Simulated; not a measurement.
# CaTiO3, PBE: a self-consistent calculation at fixed positions

Program: an electronic-structure code (development build), plane waves with its own PAW datasets. The cell matches entry 1011211 of the Crystallography Open Database, at 0.978 times its volume per atom.

## Input

Lengths are in Å, energies in eV and positions fractional. Keys for the starting density, mixing and convergence are left out.

```yaml
crystal:
  lattice:
    - [3.76733984, 0.0, 0.0]
    - [0.0, 3.76733984, 0.0]
    - [0.0, 0.0, 3.76733984]
  atoms:
    - { symbol: Ca, position: [0.0, 0.0, 0.0] }
    - { symbol: Ti, position: [0.5, 0.5, 0.5] }
    - { symbol: O, position: [0.5, 0.5, 0.0] }
    - { symbol: O, position: [0.0, 0.5, 0.5] }
    - { symbol: O, position: [0.5, 0.0, 0.5] }
kpoints:
  mp_grid: { grid: [5, 5, 5], shift: [0.5, 0.5, 0.5] }
magnetization:
  spin_polarized: false
scf:
  occupations: { method: fermi_dirac }
  lower_state_search: "off"
hamiltonian:
  pseudopotentials: { kind: paw }
  xc: pbe
basis:
  ecutwfc: 420
```

## Result

- Free energy: -6026.5480 eV per cell, -1205.3096 eV per atom (its zero depends on the PAW datasets)
- Energy extrapolated to zero smearing: -6026.5480 eV per cell
- Valence electrons: 40
- k-points at the start of the run: 10
- Spin: not polarised

Electrons near each atom are the smooth valence density's integral over a sphere (radii in Å: Ca 1.40, Ti 1.40, O 0.95). The spheres may overlap, only waves up to 11 Å⁻¹ are summed, and the values aren't ionic charges.

| Atom | Electrons |
|---|---|
| Ca 1 | 8.42 |
| Ti 2 | 12.82 |
| O 3 | 5.81 |
| O 4 | 5.81 |
| O 5 | 5.81 |

Long-wave Fourier components of the smooth valence density, as its integral over the cell times exp(-iG·r), in electrons:

| h k l | d, Å | Re | Im |
|---|---|---|---|
| 0 0 1 | 3.767 | -6.85 | 0.00 |
| 0 1 0 | 3.767 | -6.85 | 0.00 |
| 1 0 0 | 3.767 | -6.85 | 0.00 |
| 0 1 1 | 2.664 | 7.39 | 0.00 |
| 0 1 -1 | 2.664 | 7.39 | 0.00 |
| 1 0 1 | 2.664 | 7.39 | 0.00 |
| 1 0 -1 | 2.664 | 7.39 | 0.00 |
| 1 1 0 | 2.664 | 7.39 | 0.00 |
| 1 -1 0 | 2.664 | 7.39 | 0.00 |
| 1 1 1 | 2.175 | 8.95 | 0.00 |
| 1 1 -1 | 2.175 | 8.95 | 0.00 |
| 1 -1 1 | 2.175 | 8.95 | 0.00 |
| 1 -1 -1 | 2.175 | 8.95 | 0.00 |
| 0 0 2 | 1.884 | 16.1 | 0.00 |

This state isn't known to be the ground state.
